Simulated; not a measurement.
# Ba2H2SiGeGa2, a composed functional: a self-consistent calculation at fixed positions

Program: an electronic-structure code (development build), plane waves with its own PAW datasets. The cell is a crystal's, with a point defect. It was generated, and needn't be a real material.

## Input

Lengths are in Å, energies in eV and positions fractional. Keys for the starting density, mixing and convergence are left out.

```yaml
crystal:
  lattice:
    - [6.453105, 3.743095, -0.001325]
    - [-2.162672, 3.763252, 0.000342]
    - [-0.001021, -0.000106, 5.242817]
  atoms:
    - { symbol: Ba, position: [0.002444, 0.009784, 0.99273] }
    - { symbol: Ba, position: [0.49014, 0.469504, 0.004167] }
    - { symbol: H, position: [0.329489, 0.006097, 0.845652] }
    - { symbol: H, position: [0.814793, 0.528597, 0.907048] }
    - { symbol: Si, position: [0.156883, 0.456567, 0.43929] }
    - { symbol: Ge, position: [0.690201, 0.007569, 0.435564] }
    - { symbol: Ga, position: [0.320187, 0.98637, 0.473621] }
    - { symbol: Ga, position: [0.831681, 0.467786, 0.591465] }
kpoints:
  mp_grid: { grid: [3, 4, 4], shift: [0.5, 0.0, 0.5] }
magnetization:
  spin_polarized: false
scf:
  occupations: { method: cold, width: 0.0102 }
  lower_state_search: "off"
hamiltonian:
  pseudopotentials: { kind: paw }
  xc: { exchange: { slater: 0.12, b88: 0.88 }, correlation: pbe }
total_charge: 1
basis:
  ecutwfc: 420
```

## Result

- Free energy: -24407.1903 eV per cell, -3050.8988 eV per atom (its zero depends on the PAW datasets)
- Energy extrapolated to zero smearing: -24407.1904 eV per cell
- Valence electrons: 65
- k-points at the start of the run: 24
- Spin: not polarised

Electrons near each atom are the smooth valence density's integral over a sphere (radii in Å: Ba 1.40, H 0.66, Si 1.40, Ge 1.40, Ga 1.40). The spheres may overlap, only waves up to 11 Å⁻¹ are summed, and the values aren't ionic charges.

| Atom | Electrons |
|---|---|
| Ba 1 | 7.36 |
| Ba 2 | 7.34 |
| H 3 | 0.62 |
| H 4 | 0.67 |
| Si 5 | 3.19 |
| Ge 6 | 12.80 |
| Ga 7 | 11.96 |
| Ga 8 | 12.15 |

Long-wave Fourier components of the smooth valence density, as its integral over the cell times exp(-iG·r), in electrons:

| h k l | d, Å | Re | Im |
|---|---|---|---|
| 1 0 0 | 7.460 | -2.24 | 8.38 |
| 0 0 1 | 5.243 | -19.6 | -0.17 |
| 0 1 0 | 4.340 | 9.62 | -3.70 |
| 1 0 -1 | 4.290 | 5.83 | -11.7 |
| 1 0 1 | 4.289 | 0.00 | -1.57 |
| 1 1 0 | 3.758 | -2.90 | -8.18 |
| 1 -1 0 | 3.745 | -7.71 | -6.66 |
| 2 0 0 | 3.730 | -11.7 | 9.08 |
| 0 1 1 | 3.344 | -8.98 | -9.00 |
| 0 1 -1 | 3.343 | -10.6 | 10.4 |
| 1 1 -1 | 3.054 | 7.37 | 6.20 |
| 1 1 1 | 3.054 | 23.7 | 6.53 |
| 1 -1 -1 | 3.048 | 12.9 | 4.26 |
| 1 -1 1 | 3.047 | 27.5 | 2.11 |

This state isn't known to be the ground state.
